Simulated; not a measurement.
# Cr, PBE: a self-consistent calculation at fixed positions

Program: an electronic-structure code (development build), plane waves with its own PAW datasets. The system is an isolated atom, molecule or cluster in a periodic box.

## Input

Lengths are in Å, energies in eV and positions fractional. Keys for the starting density, mixing and convergence are left out.

```yaml
crystal:
  lattice:
    - [7.730051, 0.0, 0.0]
    - [0.0, 5.699984, 0.0]
    - [0.0, 0.0, 6.454619]
  atoms:
    - { symbol: Cr, position: [0.431291, 0.370127, 0.49889] }
kpoints:
  mp_grid: { grid: [1, 1, 1], shift: [0.0, 0.0, 0.0] }
magnetization:
  spin_polarized: false
scf:
  occupations: { method: fermi_dirac }
  lower_state_search: "off"
hamiltonian:
  pseudopotentials: { kind: paw }
  xc: pbe
basis:
  ecutwfc: 420
```

## Result

- Free energy: -3369.7783 eV per cell, -3369.7783 eV per atom (its zero depends on the PAW datasets)
- Energy extrapolated to zero smearing: -3369.3862 eV per cell
- Valence electrons: 14
- k-points at the start of the run: 1
- Spin: not polarised

Electrons near each atom are the smooth valence density's integral over a sphere (radii in Å: Cr 1.40). The spheres may overlap, only waves up to 11 Å⁻¹ are summed, and the values aren't ionic charges.

| Atom | Electrons |
|---|---|
| Cr 1 | 12.51 |

Long-wave Fourier components of the smooth valence density, as its integral over the cell times exp(-iG·r), in electrons:

| h k l | d, Å | Re | Im |
|---|---|---|---|
| 1 0 0 | 7.730 | -11.7 | -5.39 |
| 0 0 1 | 6.455 | -12.4 | -0.09 |
| 0 1 0 | 5.700 | -8.23 | -8.74 |
| 1 0 1 | 4.955 | 10.5 | 4.95 |
| 1 0 -1 | 4.955 | 10.6 | 4.80 |
| 1 1 0 | 4.588 | 3.59 | 10.7 |
| 1 -1 0 | 4.588 | 10.5 | -4.24 |
| 0 1 1 | 4.272 | 7.48 | 8.07 |
| 0 1 -1 | 4.272 | 7.59 | 7.96 |
| 2 0 0 | 3.865 | 6.95 | 8.13 |
| 1 1 1 | 3.739 | -3.24 | -9.92 |
| 1 1 -1 | 3.739 | -3.38 | -9.88 |
| 1 -1 1 | 3.739 | -9.70 | 3.85 |
| 1 -1 -1 | 3.739 | -9.65 | 3.98 |

This state isn't known to be the ground state.
